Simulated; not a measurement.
# Na2AuO4, PBE: a self-consistent calculation at fixed positions

Program: an electronic-structure code (development build), plane waves with its own PAW datasets. The cell is a crystal's, with a point defect. It was generated, and needn't be a real material.

## Input

Lengths are in Å, energies in eV and positions fractional. Keys for the starting density, mixing and convergence are left out.

```yaml
crystal:
  lattice:
    - [3.879716, 0.029681, -0.015149]
    - [1.896532, -5.692774, 0.020063]
    - [0.022107, 0.02763, -5.614105]
  atoms:
    - { symbol: Na, position: [0.311993, 0.363793, 0.746565] }
    - { symbol: Na, position: [0.683428, 0.618003, 0.249888] }
    - { symbol: Au, position: [0.02878, 0.949121, 0.241045] }
    - { symbol: O, position: [0.102934, 0.767685, 0.026085] }
    - { symbol: O, position: [0.873483, 0.240604, 0.527638] }
    - { symbol: O, position: [0.860029, 0.260385, 0.010555] }
    - { symbol: O, position: [0.097693, 0.763531, 0.501484] }
kpoints:
  mp_grid: { grid: [5, 3, 3], shift: [0.5, 0.0, 0.5] }
magnetization:
  spin_polarized: false
scf:
  occupations: { method: methfessel_paxton, width: 0.0298 }
  lower_state_search: "off"
hamiltonian:
  pseudopotentials: { kind: paw }
  xc: pbe
basis:
  ecutwfc: 420
```

## Result

- Free energy: -18381.0542 eV per cell, -2625.8649 eV per atom (its zero depends on the PAW datasets)
- Energy extrapolated to zero smearing: -18381.0537 eV per cell
- Valence electrons: 61
- k-points at the start of the run: 23
- Spin: not polarised

Electrons near each atom are the smooth valence density's integral over a sphere (radii in Å: Na 1.40, Au 1.40, O 0.95). The spheres may overlap, only waves up to 11 Å⁻¹ are summed, and the values aren't ionic charges.

| Atom | Electrons |
|---|---|
| Na 1 | 8.25 |
| Na 2 | 8.38 |
| Au 3 | 19.14 |
| O 4 | 5.98 |
| O 5 | 5.35 |
| O 6 | 5.37 |
| O 7 | 5.58 |

Long-wave Fourier components of the smooth valence density, as its integral over the cell times exp(-iG·r), in electrons:

| h k l | d, Å | Re | Im |
|---|---|---|---|
| 0 1 0 | 5.707 | 5.27 | 4.28 |
| 0 0 1 | 5.614 | 0.67 | -16.2 |
| 0 1 -1 | 4.022 | -15.9 | 12.8 |
| 0 1 1 | 3.983 | 16.5 | -12.4 |
| 1 0 0 | 3.690 | 22.0 | -0.93 |
| 1 1 0 | 3.656 | 21.4 | 2.13 |
| 1 0 1 | 3.099 | 9.88 | -11.3 |
| 1 1 1 | 3.070 | -9.16 | -12.9 |
| 1 0 -1 | 3.069 | -9.18 | 11.6 |
| 1 1 -1 | 3.058 | 10.7 | 12.0 |
| 0 2 0 | 2.853 | -8.53 | 8.36 |
| 0 0 2 | 2.807 | -7.31 | -4.99 |
| 1 -1 0 | 2.737 | 10.8 | -7.28 |
| 1 2 0 | 2.696 | 9.99 | 6.20 |

This state isn't known to be the ground state.
